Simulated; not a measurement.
# Br4O2H2, r2SCAN: a self-consistent calculation at fixed positions

Program: an electronic-structure code (development build), plane waves with its own PAW datasets. The cell is a known structure type with other elements put in, then strained and with its atoms displaced. It was generated, and needn't be a real material.

## Input

Lengths are in Å, energies in eV and positions fractional. Keys for the starting density, mixing and convergence are left out.

```yaml
crystal:
  lattice:
    - [-0.00122, 4.088785, -0.000559]
    - [5.54697, -2.046046, -0.001497]
    - [-2.164798, 2.045937, -6.561483]
  atoms:
    - { symbol: Br, position: [0.171897, 0.105571, 0.754798] }
    - { symbol: Br, position: [0.825068, 0.911014, 0.232595] }
    - { symbol: Br, position: [0.4337, 0.675159, 0.805916] }
    - { symbol: Br, position: [0.55651, 0.325853, 0.208154] }
    - { symbol: O, position: [0.166857, 0.788779, 0.409443] }
    - { symbol: O, position: [0.799635, 0.199535, 0.598215] }
    - { symbol: H, position: [0.099757, 0.619491, 0.412127] }
    - { symbol: H, position: [0.894798, 0.366783, 0.587465] }
kpoints:
  mp_grid: { grid: [5, 4, 3], shift: [0.0, 0.5, 0.5] }
magnetization:
  spin_polarized: false
scf:
  occupations: { method: cold, width: 0.0241 }
  lower_state_search: "off"
hamiltonian:
  pseudopotentials: { kind: paw }
  xc: r2scan
basis:
  ecutwfc: 500
```

## Result

- Free energy: -12332.2207 eV per cell, -1541.5276 eV per atom (its zero depends on the PAW datasets)
- Energy extrapolated to zero smearing: -12332.2205 eV per cell
- Valence electrons: 42
- k-points at the start of the run: 30
- Spin: not polarised

Electrons near each atom are the smooth valence density's integral over a sphere (radii in Å: Br 1.40, O 0.95, H 0.66). The spheres may overlap, only waves up to 11 Å⁻¹ are summed, and the values aren't ionic charges.

| Atom | Electrons |
|---|---|
| Br 1 | 5.65 |
| Br 2 | 5.66 |
| Br 3 | 5.85 |
| Br 4 | 5.85 |
| O 5 | 5.63 |
| O 6 | 5.63 |
| H 7 | 1.10 |
| H 8 | 1.09 |

Long-wave Fourier components of the smooth valence density, as its integral over the cell times exp(-iG·r), in electrons:

| h k l | d, Å | Re | Im |
|---|---|---|---|
| 0 0 1 | 6.562 | -6.47 | 0.08 |
| 0 1 0 | 5.268 | 5.55 | -0.29 |
| 0 1 -1 | 4.929 | -5.84 | 0.28 |
| 1 -1 1 | 3.778 | 0.31 | 0.57 |
| 1 0 0 | 3.776 | 1.16 | 0.26 |
| 0 1 1 | 3.595 | 1.29 | 0.33 |
| 1 -1 0 | 3.555 | -1.60 | -0.07 |
| 1 0 1 | 3.554 | -2.23 | -0.39 |
| 0 1 -2 | 3.284 | 9.82 | 2.02 |
| 0 0 2 | 3.281 | -7.45 | -0.16 |
| 1 -1 2 | 3.051 | -5.73 | -0.41 |
| 1 0 -1 | 3.049 | -7.15 | 0.07 |
| 0 2 -1 | 2.761 | -4.80 | 0.81 |
| 1 -2 1 | 2.742 | 11.6 | -0.05 |

This state isn't known to be the ground state.
